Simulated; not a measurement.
# Br4Be2, a composed functional: a self-consistent calculation at fixed positions

Program: an electronic-structure code (development build), plane waves with its own PAW datasets. The cell is a known structure type with other elements put in, then strained and with its atoms displaced. It was generated, and needn't be a real material.

## Input

Lengths are in Å, energies in eV and positions fractional. Keys for the starting density, mixing and convergence are left out.

```yaml
crystal:
  lattice:
    - [0.007286, 0.029239, 5.352823]
    - [5.338149, -0.000202, 0.007274]
    - [2.665242, 4.928265, -2.645362]
  atoms:
    - { symbol: Br, position: [0.124593, 0.104309, 0.236392] }
    - { symbol: Br, position: [0.873375, 0.904078, 0.769443] }
    - { symbol: Br, position: [0.385196, 0.343423, 0.760483] }
    - { symbol: Br, position: [0.615709, 0.674629, 0.21998] }
    - { symbol: Be, position: [0.260325, 0.005741, 0.007349] }
    - { symbol: Be, position: [0.754532, 0.011371, 0.003817] }
kpoints:
  mp_grid: { grid: [4, 4, 4], shift: [0.0, 0.0, 0.0] }
magnetization:
  spin_polarized: false
scf:
  occupations: { method: fermi_dirac }
  lower_state_search: "off"
hamiltonian:
  pseudopotentials: { kind: paw }
  xc:
    exchange: { pbe: { weight: 1.0, kappa: 1.161, mu: 0.2502 } }
    correlation: { pbe: { weight: 1.0, beta: 0.0372 } }
basis:
  ecutwfc: 420
```

## Result

- Free energy: -11453.2502 eV per cell, -1908.8750 eV per atom (its zero depends on the PAW datasets)
- Energy extrapolated to zero smearing: -11453.2502 eV per cell
- Valence electrons: 32
- k-points at the start of the run: 36
- Spin: not polarised

Electrons near each atom are the smooth valence density's integral over a sphere (radii in Å: Br 1.40, Be 1.31). The spheres may overlap, only waves up to 11 Å⁻¹ are summed, and the values aren't ionic charges.

| Atom | Electrons |
|---|---|
| Br 1 | 6.27 |
| Br 2 | 6.25 |
| Br 3 | 6.25 |
| Br 4 | 6.28 |
| Be 5 | 2.53 |
| Be 6 | 2.66 |

Long-wave Fourier components of the smooth valence density, as its integral over the cell times exp(-iG·r), in electrons:

| h k l | d, Å | Re | Im |
|---|---|---|---|
| 0 0 1 | 4.943 | 4.76 | 0.02 |
| 1 0 0 | 4.729 | -0.48 | 0.08 |
| 0 1 0 | 4.697 | 5.21 | -0.04 |
| 0 1 1 | 4.697 | 5.07 | 0.07 |
| 1 0 -1 | 4.685 | 0.27 | 0.66 |
| 1 1 0 | 3.785 | -0.33 | 0.09 |
| 1 -1 -1 | 3.775 | 0.54 | 0.13 |
| 1 1 1 | 3.016 | -11.5 | 0.23 |
| 1 -1 0 | 3.011 | 11.2 | 0.50 |
| 1 1 -1 | 2.994 | 11.2 | -0.66 |
| 1 -1 -2 | 2.989 | -11.0 | 0.02 |
| 1 0 1 | 2.820 | -0.41 | 0.20 |
| 0 1 -1 | 2.804 | -0.49 | 0.52 |
| 0 1 2 | 2.804 | -0.31 | 0.40 |

This state isn't known to be the ground state.
